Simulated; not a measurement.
# RbZn4As3, a composed functional: a self-consistent calculation at fixed positions

Program: an electronic-structure code (development build), plane waves with its own PAW datasets. The cell is strained, with displaced atoms. It was generated, and needn't be a real material.

## Input

Lengths are in Å, energies in eV and positions fractional. Keys for the starting density, mixing and convergence are left out.

```yaml
crystal:
  lattice:
    - [4.03742, 0.002528, -0.000657]
    - [0.002528, 4.02678, -0.005803]
    - [-0.001631, -0.014404, 10.145641]
  atoms:
    - { symbol: Rb, position: [0.009814, 0.942057, 0.500586] }
    - { symbol: Zn, position: [0.951821, 0.498781, 0.182281] }
    - { symbol: Zn, position: [0.459976, 0.953192, 0.175092] }
    - { symbol: Zn, position: [0.97614, 0.514182, 0.84128] }
    - { symbol: Zn, position: [0.504222, 0.927887, 0.825117] }
    - { symbol: As, position: [0.482699, 0.487769, 0.28498] }
    - { symbol: As, position: [0.493209, 0.492042, 0.69072] }
    - { symbol: As, position: [0.916529, 0.022638, 0.998127] }
kpoints:
  mp_grid: { grid: [5, 5, 2], shift: [0.5, 0.5, 0.0] }
magnetization:
  spin_polarized: false
scf:
  occupations: { method: fermi_dirac }
  lower_state_search: "off"
hamiltonian:
  pseudopotentials: { kind: paw }
  xc: { exchange: r2scan, correlation: pbesol }
basis:
  ecutwfc: 500
```

## Result

- Free energy: -31219.6928 eV per cell, -3902.4616 eV per atom (its zero depends on the PAW datasets)
- Energy extrapolated to zero smearing: -31219.6905 eV per cell
- Valence electrons: 102
- k-points at the start of the run: 26
- Spin: not polarised

Electrons near each atom are the smooth valence density's integral over a sphere (radii in Å: Rb 1.40, Zn 1.40, As 1.40). The spheres may overlap, only waves up to 11 Å⁻¹ are summed, and the values aren't ionic charges.

| Atom | Electrons |
|---|---|
| Rb 1 | 7.51 |
| Zn 2 | 11.54 |
| Zn 3 | 11.51 |
| Zn 4 | 11.35 |
| Zn 5 | 11.50 |
| As 6 | 14.66 |
| As 7 | 14.34 |
| As 8 | 14.29 |

Long-wave Fourier components of the smooth valence density, as its integral over the cell times exp(-iG·r), in electrons:

| h k l | d, Å | Re | Im |
|---|---|---|---|
| 0 0 1 | 10.146 | 19.3 | -1.21 |
| 0 0 2 | 5.073 | -24.9 | -1.35 |
| 1 0 0 | 4.037 | -8.24 | 5.96 |
| 0 1 0 | 4.027 | -8.23 | 6.63 |
| 1 0 -1 | 3.752 | 13.5 | 7.53 |
| 1 0 1 | 3.751 | 9.99 | 7.54 |
| 0 1 -1 | 3.746 | 14.5 | -0.46 |
| 0 1 1 | 3.739 | 9.83 | 1.24 |
| 0 0 3 | 3.382 | -12.4 | 8.20 |
| 1 0 -2 | 3.159 | 32.8 | 1.00 |
| 1 0 2 | 3.159 | 30.5 | 9.41 |
| 0 1 -2 | 3.158 | 33.2 | -3.86 |
| 0 1 2 | 3.150 | 29.7 | -1.73 |
| 1 1 0 | 2.853 | 1.75 | -3.14 |

This state isn't known to be the ground state.
